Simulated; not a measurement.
# Co2Br6Rb2, PBE +U: a self-consistent calculation at fixed positions

Program: an electronic-structure code (development build), plane waves with its own PAW datasets. The cell is a known structure type with other elements put in, at an estimated volume. It was generated, and needn't be a real material.

## Input

Lengths are in Å, energies in eV and positions fractional. Keys for the starting density, mixing and convergence are left out.

```yaml
crystal:
  lattice:
    - [5.16549207, 0.0, 0.0]
    - [0.0, 5.16549207, 0.0]
    - [0.0, 0.0, 10.33098414]
  atoms:
    - { symbol: Co, position: [0.0, 0.0, 0.0], spin: 3.0 }
    - { symbol: Co, position: [0.0, 0.0, 0.5], spin: 3.0 }
    - { symbol: Br, position: [0.5, 0.0, 0.0] }
    - { symbol: Br, position: [0.5, 0.0, 0.5] }
    - { symbol: Br, position: [0.0, 0.5, 0.0] }
    - { symbol: Br, position: [0.0, 0.5, 0.5] }
    - { symbol: Br, position: [0.0, 0.0, 0.25] }
    - { symbol: Br, position: [0.0, 0.0, 0.75] }
    - { symbol: Rb, position: [0.5, 0.5, 0.25] }
    - { symbol: Rb, position: [0.5, 0.5, 0.75] }
kpoints:
  mp_grid: { grid: [4, 4, 2], shift: [0.5, 0.5, 0.0] }
magnetization:
  spin_polarized: true
scf:
  occupations: { method: fermi_dirac, width: 0.0457 }
  lower_state_search: full
hamiltonian:
  pseudopotentials: { kind: paw }
  xc: pbe
  hubbard:
    projectors: all-electron-ortho-atomic
    sites: [{ species: Co, l: d, u_eff: 5.74 }]
basis:
  ecutwfc: 420
```

## Result

- Free energy: -33492.0599 eV per cell, -3349.2060 eV per atom (its zero depends on the PAW datasets)
- Energy extrapolated to zero smearing: -33492.0599 eV per cell
- Valence electrons: 94
- k-points at the start of the run: 16 (the crystal's symmetry wasn't imposed)
- Spin: collinear
- Total spin moment of the cell: about 0.0 μB

Electrons near each atom are the smooth valence density's integral over a sphere (radii in Å: Co 1.39, Br 1.40, Rb 1.40). The spheres may overlap, only waves up to 11 Å⁻¹ are summed, and the values aren't ionic charges. The spin moments are the program's own, from other spheres that don't overlap.

| Atom | Electrons | Spin moment, μB |
|---|---|---|
| Co 1 | 15.95 | -2.69 |
| Co 2 | 15.95 | 2.69 |
| Br 3 | 6.18 | -0.04 |
| Br 4 | 6.18 | 0.04 |
| Br 5 | 6.18 | -0.04 |
| Br 6 | 6.18 | 0.04 |
| Br 7 | 6.18 | 0.00 |
| Br 8 | 6.18 | 0.00 |
| Rb 9 | 7.42 | 0.00 |
| Rb 10 | 7.42 | 0.00 |

Long-wave Fourier components of the smooth valence density, as the integral over the cell of the density times exp(-iG·r), in electrons:

| h k l | d, Å | Re | Im |
|---|---|---|---|
| 0 0 2 | 5.165 | 27.0 | 0.00 |
| 0 1 0 | 5.165 | 27.0 | 0.00 |
| 1 0 0 | 5.165 | 27.0 | 0.00 |
| 0 1 2 | 3.653 | 29.3 | 0.00 |
| 0 1 -2 | 3.653 | 29.3 | 0.00 |
| 1 0 2 | 3.653 | 29.3 | 0.00 |
| 1 0 -2 | 3.653 | 29.3 | 0.00 |
| 1 1 0 | 3.653 | 29.3 | 0.00 |
| 1 -1 0 | 3.653 | 29.3 | 0.00 |
| 1 1 1 | 3.444 | -0.02 | 0.00 |
| 1 -1 1 | 3.444 | 0.02 | 0.00 |
| 1 1 2 | 2.982 | -0.66 | 0.00 |
| 1 1 -2 | 2.982 | -0.67 | 0.00 |
| 1 -1 2 | 2.982 | -0.66 | 0.00 |

This state isn't known to be the ground state.
